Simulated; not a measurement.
# PdCd, HSE06: a self-consistent calculation at fixed positions

Program: an electronic-structure code (development build), plane waves with its own PAW datasets. The cell is a known structure type with other elements put in, at an estimated volume. It was generated, and needn't be a real material.

## Input

Lengths are in Å, energies in eV and positions fractional. Keys for the starting density, mixing and convergence are left out.

```yaml
crystal:
  lattice:
    - [3.366423, 0.0, 0.0]
    - [0.0, 3.366423, 0.0]
    - [0.0, 0.0, 3.366423]
  atoms:
    - { symbol: Pd, position: [0.0, 0.0, 0.0] }
    - { symbol: Cd, position: [0.5, 0.5, 0.5] }
kpoints:
  mp_grid: { grid: [3, 3, 3], shift: [0, 0, 0] }
magnetization:
  spin_polarized: false
scf:
  occupations: { method: methfessel_paxton, width: 0.0187 }
hamiltonian:
  pseudopotentials: { kind: paw }
  xc: hse06
basis:
  ecutwfc: 420
```

## Result

The hybrid ran on the mesh above. Its free energy and density were then corrected to a 5×5×5 mesh, by adding the change that a PBE run showed between the two meshes.

- Free energy: -15234.4416 eV per cell, -7617.2208 eV per atom (its zero depends on the PAW datasets)
- Valence electrons: 38
- k-points at the start of the run: 4
- Spin: not polarised

Electrons near each atom are the smooth valence density's integral over a sphere (radii in Å: Pd 1.40, Cd 1.40). The spheres may overlap, only waves up to 11 Å⁻¹ are summed, and the values aren't ionic charges.

| Atom | Electrons |
|---|---|
| Pd 1 | 17.19 |
| Cd 2 | 18.69 |

Long-wave Fourier components of the smooth valence density, as its integral over the cell times exp(-iG·r), in electrons:

| h k l | d, Å | Re | Im |
|---|---|---|---|
| 0 0 1 | 3.366 | -1.72 | 0.00 |
| 0 1 0 | 3.366 | -1.72 | 0.00 |
| 1 0 0 | 3.366 | -1.72 | 0.00 |
| 0 1 1 | 2.380 | 20.5 | 0.00 |
| 0 1 -1 | 2.380 | 20.5 | 0.00 |
| 1 0 1 | 2.380 | 20.5 | 0.00 |
| 1 0 -1 | 2.380 | 20.5 | 0.00 |
| 1 1 0 | 2.380 | 20.5 | 0.00 |
| 1 -1 0 | 2.380 | 20.5 | 0.00 |
| 1 1 1 | 1.944 | -1.83 | 0.00 |
| 1 1 -1 | 1.944 | -1.83 | 0.00 |
| 1 -1 1 | 1.944 | -1.83 | 0.00 |
| 1 -1 -1 | 1.944 | -1.83 | 0.00 |
| 0 0 2 | 1.683 | 12.8 | 0.00 |

This state isn't known to be the ground state.
